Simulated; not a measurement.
# Li2AsCu, a composed functional: a self-consistent calculation at fixed positions

Program: an electronic-structure code (development build), plane waves with its own PAW datasets. The cell is a known structure type with other elements put in, at an estimated volume. It was generated, and needn't be a real material.

## Input

Lengths are in Å, energies in eV and positions fractional. Keys for the starting density, mixing and convergence are left out.

```yaml
crystal:
  lattice:
    - [0.0, 3.094007, 3.094007]
    - [3.094007, 0.0, 3.094007]
    - [3.094007, 3.094007, 0.0]
  atoms:
    - { symbol: Li, position: [0.5, 0.5, 0.5] }
    - { symbol: As, position: [0.0, 0.0, 0.0] }
    - { symbol: Cu, position: [0.75, 0.75, 0.75] }
    - { symbol: Li, position: [0.25, 0.25, 0.25] }
kpoints:
  mp_grid: { grid: [3, 3, 3], shift: [0, 0, 0] }
magnetization:
  spin_polarized: false
scf:
  occupations: { method: fermi_dirac }
hamiltonian:
  pseudopotentials: { kind: paw }
  xc:
    exchange: pbe
    correlation: pbe
    exx: { coeff: 0.264, omega: 0.212 }
basis:
  ecutwfc: 420
```

## Result

The hybrid ran on the mesh above. Its free energy and density were then corrected to a 5×5×5 mesh, by adding the change that a PBE run showed between the two meshes.

- Free energy: -11893.1298 eV per cell, -2973.2825 eV per atom (its zero depends on the PAW datasets)
- Valence electrons: 40
- k-points at the start of the run: 4
- Spin: not polarised

Electrons near each atom are the smooth valence density's integral over a sphere (radii in Å: Li 1.40, As 1.40, Cu 1.40). The spheres may overlap, only waves up to 11 Å⁻¹ are summed, and the values aren't ionic charges.

| Atom | Electrons |
|---|---|
| Li 1 | 2.60 |
| As 2 | 14.04 |
| Cu 3 | 18.45 |
| Li 4 | 2.80 |

Long-wave Fourier components of the smooth valence density, as the integral over the cell of the density times exp(-iG·r), in electrons:

| h k l | d, Å | Re | Im |
|---|---|---|---|
| 0 0 1 | 3.573 | 9.21 | 13.7 |
| 0 1 0 | 3.573 | 9.21 | 13.7 |
| 1 0 0 | 3.573 | 9.21 | 13.7 |
| 1 1 1 | 3.573 | 9.21 | -13.7 |
| 0 1 1 | 3.094 | -4.57 | 0.00 |
| 1 0 1 | 3.094 | -4.57 | 0.00 |
| 1 1 0 | 3.094 | -4.57 | 0.00 |
| 0 1 -1 | 2.188 | 23.1 | 0.00 |
| 1 0 -1 | 2.188 | 23.1 | 0.00 |
| 1 1 2 | 2.188 | 23.1 | 0.00 |
| 1 -1 0 | 2.188 | 23.1 | 0.00 |
| 1 2 1 | 2.188 | 23.1 | 0.00 |
| 2 1 1 | 2.188 | 23.1 | 0.00 |
| 0 1 2 | 1.866 | 5.13 | -9.39 |

This state isn't known to be the ground state.
